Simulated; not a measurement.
# K3GaF6, Hartree-Fock: a self-consistent calculation at fixed positions

Program: an electronic-structure code (development build), plane waves with its own PAW datasets. The cell is strained, with displaced atoms. It was generated, and needn't be a real material.

## Input

Lengths are in Å, energies in eV and positions fractional. Keys for the starting density, mixing and convergence are left out.

```yaml
crystal:
  lattice:
    - [0.000882, 4.302107, 4.300404]
    - [4.307675, -0.002496, 4.303782]
    - [4.305658, 4.303468, -0.000479]
  atoms:
    - { symbol: K, position: [0.231244, 0.280724, 0.22592] }
    - { symbol: K, position: [0.729658, 0.756918, 0.750333] }
    - { symbol: K, position: [0.031755, 0.976319, 0.965353] }
    - { symbol: Ga, position: [0.49465, 0.497386, 0.4967] }
    - { symbol: F, position: [0.707051, 0.318628, 0.273578] }
    - { symbol: F, position: [0.267649, 0.713491, 0.345573] }
    - { symbol: F, position: [0.303334, 0.674769, 0.719058] }
    - { symbol: F, position: [0.685312, 0.32464, 0.678251] }
    - { symbol: F, position: [0.284937, 0.292256, 0.700665] }
    - { symbol: F, position: [0.708168, 0.67563, 0.316901] }
kpoints:
  mp_grid: { grid: [2, 2, 2], shift: [0, 0, 0] }
magnetization:
  spin_polarized: false
scf:
  occupations: { method: fermi_dirac }
hamiltonian:
  pseudopotentials: { kind: paw }
  xc: hf
basis:
  ecutwfc: 420
```

## Result

The hybrid ran on the mesh above. Its free energy and density were then corrected to a 4×4×4 mesh, by adding the change that a PBE run showed between the two meshes.

- Free energy: -13117.7621 eV per cell, -1311.7762 eV per atom (its zero depends on the PAW datasets)
- Valence electrons: 82
- k-points at the start of the run: 8
- Spin: not polarised

Electrons near each atom are the smooth valence density's integral over a sphere (radii in Å: K 1.40, Ga 1.40, F 0.96). The spheres may overlap, only waves up to 11 Å⁻¹ are summed, and the values aren't ionic charges.

| Atom | Electrons |
|---|---|
| K 1 | 7.80 |
| K 2 | 7.81 |
| K 3 | 7.88 |
| Ga 4 | 16.92 |
| F 5 | 6.92 |
| F 6 | 6.98 |
| F 7 | 6.96 |
| F 8 | 7.02 |
| F 9 | 6.91 |
| F 10 | 6.96 |

Long-wave Fourier components of the smooth valence density, as its integral over the cell times exp(-iG·r), in electrons:

| h k l | d, Å | Re | Im |
|---|---|---|---|
| 0 1 0 | 4.973 | -19.9 | 0.91 |
| 0 0 1 | 4.970 | -16.5 | 2.06 |
| 1 1 1 | 4.969 | -16.8 | 0.41 |
| 1 0 0 | 4.968 | -14.5 | -2.17 |
| 0 1 1 | 4.306 | 18.3 | 0.93 |
| 1 0 1 | 4.304 | 20.7 | -3.08 |
| 1 1 0 | 4.302 | 19.0 | -0.95 |
| 1 2 1 | 3.045 | 17.8 | -1.73 |
| 1 -1 0 | 3.045 | 17.7 | -2.09 |
| 0 1 -1 | 3.044 | 19.3 | -3.34 |
| 1 1 2 | 3.044 | 18.6 | 4.90 |
| 1 0 -1 | 3.043 | 15.1 | 0.81 |
| 2 1 1 | 3.041 | 16.7 | 0.80 |
| 0 2 1 | 2.597 | -0.14 | 2.18 |

This state isn't known to be the ground state.
